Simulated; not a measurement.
# Ba2BiYO6, PBE: a self-consistent calculation at fixed positions

Program: an electronic-structure code (development build), plane waves with its own PAW datasets. The cell is strained, with displaced atoms. It was generated, and needn't be a real material.

## Input

Lengths are in Å, energies in eV and positions fractional. Keys for the starting density, mixing and convergence are left out.

```yaml
crystal:
  lattice:
    - [-0.238214, 4.448098, 4.229979]
    - [4.215626, -0.157744, 4.149508]
    - [4.296381, 4.448382, -0.238498]
  atoms:
    - { symbol: Ba, position: [0.248593, 0.235149, 0.264439] }
    - { symbol: Ba, position: [0.729729, 0.762531, 0.748963] }
    - { symbol: Bi, position: [0.999429, 0.01901, 0.980494] }
    - { symbol: "Y", position: [0.496885, 0.499455, 0.522994] }
    - { symbol: O, position: [0.753283, 0.255651, 0.257106] }
    - { symbol: O, position: [0.247087, 0.760566, 0.243705] }
    - { symbol: O, position: [0.234663, 0.764438, 0.760364] }
    - { symbol: O, position: [0.753153, 0.252693, 0.734619] }
    - { symbol: O, position: [0.234224, 0.250862, 0.754275] }
    - { symbol: O, position: [0.734015, 0.777251, 0.23247] }
kpoints:
  mp_grid: { grid: [4, 4, 4], shift: [0.0, 0.5, 0.5] }
magnetization:
  spin_polarized: false
scf:
  occupations: { method: fermi_dirac }
  lower_state_search: "off"
hamiltonian:
  pseudopotentials: { kind: paw }
  xc: pbe
basis:
  ecutwfc: 420
```

## Result

- Free energy: -31557.2527 eV per cell, -3155.7253 eV per atom (its zero depends on the PAW datasets)
- Energy extrapolated to zero smearing: -31557.2523 eV per cell
- Valence electrons: 82
- k-points at the start of the run: 32
- Spin: not polarised

Electrons near each atom are the smooth valence density's integral over a sphere (radii in Å: Ba 1.40, Bi 1.40, Y 1.40, O 0.95). The spheres may overlap, only waves up to 11 Å⁻¹ are summed, and the values aren't ionic charges.

| Atom | Electrons |
|---|---|
| Ba 1 | 7.32 |
| Ba 2 | 7.31 |
| Bi 3 | 12.99 |
| Y 4 | 9.16 |
| O 5 | 5.59 |
| O 6 | 5.56 |
| O 7 | 5.67 |
| O 8 | 5.65 |
| O 9 | 5.70 |
| O 10 | 5.60 |

Long-wave Fourier components of the smooth valence density, as the integral over the cell of the density times exp(-iG·r), in electrons:

| h k l | d, Å | Re | Im |
|---|---|---|---|
| 0 0 1 | 5.207 | 3.29 | 2.46 |
| 1 0 0 | 5.204 | 3.46 | -0.13 |
| 0 1 0 | 5.067 | 5.89 | -1.43 |
| 1 1 1 | 4.835 | 3.14 | 1.01 |
| 1 0 1 | 4.522 | 17.0 | 0.71 |
| 0 1 1 | 4.364 | 17.2 | 0.45 |
| 1 1 0 | 4.298 | 17.1 | -2.72 |
| 1 -1 0 | 3.201 | 11.8 | 1.99 |
| 1 0 -1 | 3.183 | 11.8 | -1.27 |
| 0 1 -1 | 3.176 | 11.8 | 1.43 |
| 1 1 2 | 3.083 | 11.1 | 0.76 |
| 2 1 1 | 3.058 | 11.1 | -1.78 |
| 1 2 1 | 2.954 | 10.5 | 0.25 |
| 1 -1 1 | 2.743 | 2.81 | 2.62 |

This state isn't known to be the ground state.
